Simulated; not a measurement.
# IrMn3N, r2SCAN0: a self-consistent calculation at fixed positions

Program: an electronic-structure code (development build), plane waves with its own PAW datasets. The cell is strained, with displaced atoms. It was generated, and needn't be a real material.

## Input

Lengths are in Å, energies in eV and positions fractional. Keys for the starting density, mixing and convergence are left out.

```yaml
crystal:
  lattice:
    - [3.973668, 0.005136, 0.010164]
    - [0.005136, 3.963221, -0.006358]
    - [0.010164, -0.006358, 3.987781]
  atoms:
    - { symbol: Ir, position: [0.992529, 0.960488, 0.963306], spin: 1.0 }
    - { symbol: Mn, position: [0.988296, 0.511429, 0.478729], spin: 4.5 }
    - { symbol: Mn, position: [0.495092, 0.974057, 0.493525], spin: 4.5 }
    - { symbol: Mn, position: [0.523978, 0.530255, 0.03996], spin: 4.5 }
    - { symbol: "N", position: [0.557251, 0.505258, 0.525204] }
kpoints:
  mp_grid: { grid: [3, 3, 3], shift: [0, 0, 0] }
magnetization:
  spin_polarized: true
scf:
  occupations: { method: fermi_dirac }
hamiltonian:
  pseudopotentials: { kind: paw }
  xc: r2scan0
basis:
  ecutwfc: 500
```

## Result

The hybrid ran on the mesh above. Its free energy and density were then corrected to a 5×5×5 mesh, by adding the change that an r2SCAN run showed between the two meshes.

- Free energy: -24037.7952 eV per cell, -4807.5590 eV per atom (its zero depends on the PAW datasets)
- Valence electrons: 67
- k-points at the start of the run: 14
- Spin: collinear
- Total spin moment of the cell: about 4.7 μB

Electrons near each atom are the smooth valence density's integral over a sphere (radii in Å: Ir 1.40, Mn 1.40, N 1.02). The spheres may overlap, only waves up to 11 Å⁻¹ are summed, and the values aren't ionic charges. The spin moments are the program's own, from other spheres that don't overlap.

| Atom | Electrons | Spin moment, μB |
|---|---|---|
| Ir 1 | 16.10 | 0.56 |
| Mn 2 | 15.07 | 3.20 |
| Mn 3 | 14.76 | -3.40 |
| Mn 4 | 14.76 | 3.60 |
| N 5 | 5.32 | -0.03 |

Long-wave Fourier components of the smooth valence density, as its integral over the cell times exp(-iG·r), in electrons:

| h k l | d, Å | Re | Im |
|---|---|---|---|
| 0 0 1 | 3.988 | -3.93 | -1.56 |
| 1 0 0 | 3.974 | -3.04 | 4.33 |
| 0 1 0 | 3.963 | -3.70 | 8.33 |
| 1 0 1 | 2.822 | 2.88 | 3.47 |
| 0 1 -1 | 2.816 | 2.55 | -3.23 |
| 1 1 0 | 2.810 | 1.62 | -3.80 |
| 1 0 -1 | 2.808 | 2.49 | -2.86 |
| 0 1 1 | 2.807 | 2.70 | 6.55 |
| 1 -1 0 | 2.802 | 2.46 | -2.73 |
| 1 -1 1 | 2.299 | 29.9 | 1.21 |
| 1 1 1 | 2.298 | 27.7 | 3.36 |
| 1 1 -1 | 2.295 | 29.9 | 0.54 |
| 1 -1 -1 | 2.287 | 28.8 | -1.43 |
| 0 0 2 | 1.994 | 28.4 | 0.80 |

This state isn't known to be the ground state.
